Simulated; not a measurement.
# AgCs3H6, a composed functional: a self-consistent calculation at fixed positions

Program: an electronic-structure code (development build), plane waves with its own PAW datasets. The cell is a known structure type with other elements put in, then strained and with its atoms displaced. It was generated, and needn't be a real material.

## Input

Lengths are in Å, energies in eV and positions fractional. Keys for the starting density, mixing and convergence are left out.

```yaml
crystal:
  lattice:
    - [-0.137719, 6.606808, 0.095042]
    - [6.489988, -0.137719, 0.061785]
    - [3.132284, 3.167091, -4.572295]
  atoms:
    - { symbol: Ag, position: [0.004737, 0.979806, 0.014334] }
    - { symbol: Cs, position: [0.509537, 0.520102, 0.985129] }
    - { symbol: H, position: [0.004612, 0.284797, 0.014711] }
    - { symbol: H, position: [0.292783, 0.021078, 0.986384] }
    - { symbol: H, position: [0.021566, 0.729095, 0.977124] }
    - { symbol: H, position: [0.692271, 0.006737, 0.0014] }
    - { symbol: H, position: [0.211598, 0.2144, 0.582734] }
    - { symbol: H, position: [0.804096, 0.804658, 0.413627] }
    - { symbol: Cs, position: [0.75261, 0.249965, 0.507465] }
    - { symbol: Cs, position: [0.248643, 0.765169, 0.499627] }
kpoints:
  mp_grid: { grid: [4, 4, 4], shift: [0.5, 0.5, 0.5] }
magnetization:
  spin_polarized: false
scf:
  occupations: { method: cold, width: 0.284 }
  lower_state_search: "off"
hamiltonian:
  pseudopotentials: { kind: paw }
  xc: { exchange: { rpbe: 0.18, b88: 0.82 }, correlation: pbe }
basis:
  ecutwfc: 420
```

## Result

- Free energy: -24774.9924 eV per cell, -2477.4992 eV per atom (its zero depends on the PAW datasets)
- Energy extrapolated to zero smearing: -24774.9823 eV per cell
- Valence electrons: 52
- k-points at the start of the run: 32
- Spin: not polarised

Electrons near each atom are the smooth valence density's integral over a sphere (radii in Å: Ag 1.40, Cs 1.40, H 0.66). The spheres may overlap, only waves up to 11 Å⁻¹ are summed, and the values aren't ionic charges.

| Atom | Electrons |
|---|---|
| Ag 1 | 18.15 |
| Cs 2 | 6.71 |
| H 3 | 0.59 |
| H 4 | 0.62 |
| H 5 | 0.64 |
| H 6 | 0.59 |
| H 7 | 0.60 |
| H 8 | 0.63 |
| Cs 9 | 6.73 |
| Cs 10 | 6.73 |

Long-wave Fourier components of the smooth valence density, as its integral over the cell times exp(-iG·r), in electrons:

| h k l | d, Å | Re | Im |
|---|---|---|---|
| 1 0 0 | 5.458 | 12.5 | -0.33 |
| 0 1 0 | 5.369 | 13.1 | 2.62 |
| 1 0 1 | 5.309 | 11.7 | -2.30 |
| 0 1 1 | 5.270 | 12.1 | 0.72 |
| 1 -1 0 | 4.727 | 11.1 | -2.59 |
| 0 0 1 | 4.649 | 12.3 | -0.60 |
| 1 1 1 | 4.530 | 11.1 | 0.29 |
| 1 -1 -1 | 3.325 | 21.7 | -0.51 |
| 1 -1 1 | 3.304 | 21.6 | -2.62 |
| 1 1 0 | 3.301 | 21.7 | 0.49 |
| 2 0 1 | 3.300 | 25.9 | -2.86 |
| 0 2 1 | 3.242 | 25.2 | 0.52 |
| 1 1 2 | 3.191 | 20.6 | -1.56 |
| 2 -1 0 | 2.864 | 7.59 | -2.48 |

This state isn't known to be the ground state.
